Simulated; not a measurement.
# WY, HSE06: a self-consistent calculation at fixed positions

Program: an electronic-structure code (development build), plane waves with its own PAW datasets. The system is an isolated atom, molecule or cluster in a periodic box.

## Input

Lengths are in Å, energies in eV and positions fractional. Keys for the starting density, mixing and convergence are left out.

```yaml
crystal:
  lattice:
    - [12.314758, 0.0, 0.0]
    - [0.0, 14.900256, 0.0]
    - [0.0, 0.0, 10.165478]
  atoms:
    - { symbol: W, position: [0.40482247, 0.648182303, 0.48259207], spin: 4.0 }
    - { symbol: "Y", position: [0.59517753, 0.351817697, 0.51740793], spin: 1.0 }
kpoints:
  mp_grid: { grid: [1, 1, 1], shift: [0, 0, 0] }
magnetization:
  spin_polarized: true
scf:
  occupations: { method: gaussian, width: 0.013 }
hamiltonian:
  pseudopotentials: { kind: paw }
  xc: hse06
basis:
  ecutwfc: 420
```

## Result

- Free energy: -14225.2697 eV per cell, -7112.6348 eV per atom (its zero depends on the PAW datasets)
- Valence electrons: 25
- k-points at the start of the run: 1
- Spin: collinear
- Total spin moment of the cell: about 7.0 μB

Electrons near each atom are the smooth valence density's integral over a sphere (radii in Å: W 1.40, Y 1.40). The spheres may overlap, only waves up to 11 Å⁻¹ are summed, and the values aren't ionic charges. The spin moments are the program's own, from other spheres that don't overlap.

| Atom | Electrons | Spin moment, μB |
|---|---|---|
| W 1 | 12.08 | 5.58 |
| Y 2 | 8.71 | 0.95 |

Long-wave Fourier components of the smooth valence density, as its integral over the cell times exp(-iG·r), in electrons:

| h k l | d, Å | Re | Im |
|---|---|---|---|
| 0 1 0 | 14.900 | -14.4 | 2.51 |
| 1 0 0 | 12.315 | -19.6 | -1.78 |
| 0 0 1 | 10.165 | -23.0 | -0.35 |
| 1 1 0 | 9.492 | 21.6 | -1.04 |
| 1 -1 0 | 9.492 | 1.01 | 3.15 |
| 0 1 1 | 8.397 | 15.2 | -2.33 |
| 0 1 -1 | 8.397 | 11.3 | -2.75 |
| 1 0 1 | 7.840 | 16.7 | 2.08 |
| 1 0 -1 | 7.840 | 19.4 | 1.50 |
| 0 2 0 | 7.450 | -6.18 | -3.01 |
| 1 1 1 | 6.938 | -20.7 | 0.71 |
| 1 1 -1 | 6.938 | -19.2 | 1.37 |
| 1 -1 1 | 6.938 | 1.38 | -3.15 |
| 1 -1 -1 | 6.938 | -3.25 | -3.13 |

This state isn't known to be the ground state.
